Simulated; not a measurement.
# Fe4Ti4O12, PBE +U: a self-consistent calculation at fixed positions

Program: an electronic-structure code (development build), plane waves with its own PAW datasets. The cell matches entry 1011033 of the Crystallography Open Database, at 0.973 times its volume per atom.

## Input

Lengths are in Å, energies in eV and positions fractional. Keys for the starting density, mixing and convergence are left out.

```yaml
crystal:
  lattice:
    - [10.93818924, 0.0, 0.0]
    - [3.15021832, 4.47069753, 0.0]
    - [3.15021832, 1.63397128, 4.16139645]
  atoms:
    - { symbol: Fe, position: [0.179, 0.358, 0.358], spin: 4.0 }
    - { symbol: Fe, position: [0.679, 0.358, 0.358], spin: 4.0 }
    - { symbol: Fe, position: [0.321, 0.642, 0.642], spin: 4.0 }
    - { symbol: Fe, position: [0.821, 0.642, 0.642], spin: 4.0 }
    - { symbol: Ti, position: [0.071, 0.142, 0.142], spin: 1.0 }
    - { symbol: Ti, position: [0.571, 0.142, 0.142], spin: 1.0 }
    - { symbol: Ti, position: [0.429, 0.858, 0.858], spin: 1.0 }
    - { symbol: Ti, position: [0.929, 0.858, 0.858], spin: 1.0 }
    - { symbol: O, position: [0.2775, 0.945, 0.25], spin: 0.0 }
    - { symbol: O, position: [0.7775, 0.945, 0.25], spin: 0.0 }
    - { symbol: O, position: [0.125, 0.555, 0.945], spin: 0.0 }
    - { symbol: O, position: [0.625, 0.555, 0.945], spin: 0.0 }
    - { symbol: O, position: [0.4725, 0.25, 0.555], spin: 0.0 }
    - { symbol: O, position: [0.9725, 0.25, 0.555], spin: 0.0 }
    - { symbol: O, position: [0.2225, 0.055, 0.75], spin: 0.0 }
    - { symbol: O, position: [0.7225, 0.055, 0.75], spin: 0.0 }
    - { symbol: O, position: [0.375, 0.445, 0.055], spin: 0.0 }
    - { symbol: O, position: [0.875, 0.445, 0.055], spin: 0.0 }
    - { symbol: O, position: [0.0275, 0.75, 0.445], spin: 0.0 }
    - { symbol: O, position: [0.5275, 0.75, 0.445], spin: 0.0 }
kpoints:
  mp_grid: { grid: [2, 4, 4], shift: [0.0, 0.5, 0.5] }
magnetization:
  spin_polarized: true
scf:
  occupations: { method: fermi_dirac }
hamiltonian:
  pseudopotentials: { kind: paw }
  xc: pbe
  hubbard:
    projectors: all-electron-ortho-atomic
    sites:
      - { species: Fe, l: d, u_eff: 4.45 }
      - { species: Ti, l: d, u_eff: 4.32 }
basis:
  ecutwfc: 420
```

## Result

- Free energy: -34722.4299 eV per cell, -1736.1215 eV per atom (its zero depends on the PAW datasets)
- Energy extrapolated to zero smearing: -34722.4296 eV per cell
- Valence electrons: 184
- k-points at the start of the run: 16 (the crystal's symmetry wasn't imposed)
- Spin: collinear
- Total spin moment of the cell: about 16.0 μB

Electrons near each atom are the smooth valence density's integral over a sphere (radii in Å: Fe 1.40, Ti 1.40, O 0.95). The spheres may overlap, only waves up to 11 Å⁻¹ are summed, and the values aren't ionic charges. The spin moments are the program's own, from other spheres that don't overlap.

| Atom | Electrons | Spin moment, μB |
|---|---|---|
| Fe 1 | 16.02 | 3.25 |
| Fe 2 | 16.02 | 3.25 |
| Fe 3 | 16.02 | 3.25 |
| Fe 4 | 16.02 | 3.25 |
| Ti 5 | 11.53 | 0.14 |
| Ti 6 | 11.53 | 0.14 |
| Ti 7 | 11.53 | 0.14 |
| Ti 8 | 11.53 | 0.14 |
| O 9 | 5.79 | 0.03 |
| O 10 | 5.79 | 0.03 |
| O 11 | 5.78 | 0.02 |
| O 12 | 5.78 | 0.02 |
| O 13 | 5.78 | 0.02 |
| O 14 | 5.78 | 0.02 |
| O 15 | 5.78 | 0.02 |
| O 16 | 5.78 | 0.02 |
| O 17 | 5.79 | 0.03 |
| O 18 | 5.79 | 0.03 |
| O 19 | 5.79 | 0.03 |
| O 20 | 5.79 | 0.03 |

Long-wave Fourier components of the smooth valence density, as its integral over the cell times exp(-iG·r), in electrons:

| h k l | d, Å | Re | Im |
|---|---|---|---|
| 2 1 1 | 4.632 | 15.4 | 0.00 |
| 2 0 0 | 4.161 | -10.9 | 0.05 |
| 0 1 0 | 4.161 | -10.9 | -0.06 |
| 0 0 1 | 4.161 | -10.8 | 0.01 |
| 0 1 1 | 3.694 | -24.0 | 0.05 |
| 2 0 1 | 3.694 | -24.0 | -0.13 |
| 2 1 0 | 3.694 | -24.0 | 0.08 |
| 2 2 1 | 2.717 | -57.5 | -0.13 |
| 4 1 1 | 2.717 | -57.5 | 0.09 |
| 2 1 2 | 2.717 | -57.4 | 0.04 |
| 2 -1 0 | 2.518 | 42.2 | -0.01 |
| 2 0 -1 | 2.518 | 42.0 | 0.00 |
| 0 1 -1 | 2.518 | 42.1 | 0.02 |
| 2 2 2 | 2.344 | 3.89 | 0.17 |

This state isn't known to be the ground state.
